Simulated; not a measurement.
# Ni9Cl18, a composed functional: a self-consistent calculation at fixed positions

Program: an electronic-structure code (development build), plane waves with its own PAW datasets. The cell is a slab in vacuum. It was generated, and needn't be a real material.

## Input

Lengths are in Å, energies in eV and positions fractional. Keys for the starting density, mixing and convergence are left out.

```yaml
crystal:
  lattice:
    - [6.062552, 0.0, 0.0]
    - [0.001647, 3.429317, 0.0]
    - [0.0, 0.0, 34.557411]
  atoms:
    - { symbol: Ni, position: [0.889459, 0.361572, 0.060922] }
    - { symbol: Ni, position: [0.705602, 0.86471, 0.140916] }
    - { symbol: Ni, position: [0.555835, 0.363884, 0.220513] }
    - { symbol: Ni, position: [0.391583, 0.896273, 0.307807] }
    - { symbol: Ni, position: [0.22873, 0.400749, 0.387391] }
    - { symbol: Ni, position: [0.067943, 0.887788, 0.468684] }
    - { symbol: Ni, position: [0.892653, 0.382473, 0.546154] }
    - { symbol: Ni, position: [0.755972, 0.890237, 0.6298] }
    - { symbol: Ni, position: [0.591148, 0.393653, 0.710973] }
    - { symbol: Cl, position: [0.71068, 0.871413, 0.020783] }
    - { symbol: Cl, position: [0.56356, 0.394283, 0.10464] }
    - { symbol: Cl, position: [0.381078, 0.842811, 0.182172] }
    - { symbol: Cl, position: [0.228194, 0.388704, 0.264147] }
    - { symbol: Cl, position: [0.075873, 0.880578, 0.342826] }
    - { symbol: Cl, position: [0.904295, 0.370944, 0.425305] }
    - { symbol: Cl, position: [0.770651, 0.862092, 0.5085] }
    - { symbol: Cl, position: [0.59828, 0.375664, 0.592458] }
    - { symbol: Cl, position: [0.434282, 0.86646, 0.669039] }
    - { symbol: Cl, position: [0.193066, 0.363484, 0.019716] }
    - { symbol: Cl, position: [0.035756, 0.899753, 0.101421] }
    - { symbol: Cl, position: [0.875111, 0.379898, 0.182062] }
    - { symbol: Cl, position: [0.717972, 0.894558, 0.261209] }
    - { symbol: Cl, position: [0.541318, 0.410003, 0.345598] }
    - { symbol: Cl, position: [0.379416, 0.900433, 0.425174] }
    - { symbol: Cl, position: [0.207697, 0.37071, 0.506201] }
    - { symbol: Cl, position: [0.06301, 0.908341, 0.587916] }
    - { symbol: Cl, position: [0.897497, 0.401579, 0.666049] }
kpoints:
  mp_grid: { grid: [3, 5, 1], shift: [0.0, 0.0, 0.0] }
magnetization:
  spin_polarized: false
scf:
  occupations: { method: fermi_dirac }
  lower_state_search: "off"
hamiltonian:
  pseudopotentials: { kind: paw }
  xc: { exchange: { rpw86: 0.76, pbe: 0.24 }, correlation: lda }
basis:
  ecutwfc: 420
```

## Result

- Free energy: -72999.0818 eV per cell, -2703.6697 eV per atom (its zero depends on the PAW datasets)
- Energy extrapolated to zero smearing: -72998.1592 eV per cell
- Valence electrons: 288
- k-points at the start of the run: 8
- Spin: not polarised

Electrons near each atom are the smooth valence density's integral over a sphere (radii in Å: Ni 1.38, Cl 1.28). The spheres may overlap, only waves up to 11 Å⁻¹ are summed, and the values aren't ionic charges.

| Atom | Electrons |
|---|---|
| Ni 1 | 17.33 |
| Ni 2 | 17.48 |
| Ni 3 | 17.37 |
| Ni 4 | 17.43 |
| Ni 5 | 17.43 |
| Ni 6 | 17.53 |
| Ni 7 | 17.55 |
| Ni 8 | 17.64 |
| Ni 9 | 17.08 |
| Cl 10 | 6.11 |
| Cl 11 | 6.28 |
| Cl 12 | 6.25 |
| Cl 13 | 6.21 |
| Cl 14 | 6.26 |
| Cl 15 | 6.25 |
| Cl 16 | 6.35 |
| Cl 17 | 6.29 |
| Cl 18 | 6.24 |
| Cl 19 | 6.07 |
| Cl 20 | 6.25 |
| Cl 21 | 6.25 |
| Cl 22 | 6.22 |
| Cl 23 | 6.28 |
| Cl 24 | 6.28 |
| Cl 25 | 6.31 |
| Cl 26 | 6.26 |
| Cl 27 | 6.30 |

Long-wave Fourier components of the smooth valence density, as its integral over the cell times exp(-iG·r), in electrons:

| h k l | d, Å | Re | Im |
|---|---|---|---|
| 0 0 1 | 34.557 | -63.3 | -69.0 |
| 0 0 2 | 17.279 | 6.68 | -62.4 |
| 0 0 3 | 11.519 | 17.4 | -15.7 |
| 0 0 4 | 8.639 | -9.38 | 0.26 |
| 0 0 5 | 6.912 | -11.9 | -16.0 |
| 1 0 0 | 6.063 | -0.46 | 36.0 |
| 1 0 1 | 5.971 | -42.9 | 33.3 |
| 1 0 -1 | 5.971 | 8.64 | 8.55 |
| 0 0 6 | 5.760 | 8.43 | -18.6 |
| 1 0 2 | 5.721 | 157 | -2.70 |
| 1 0 -2 | 5.721 | -5.87 | -1.03 |
| 1 0 3 | 5.365 | -38.3 | -30.8 |
| 1 0 -3 | 5.365 | -11.2 | 4.77 |
| 1 0 4 | 4.963 | -0.20 | -34.3 |

This state isn't known to be the ground state.
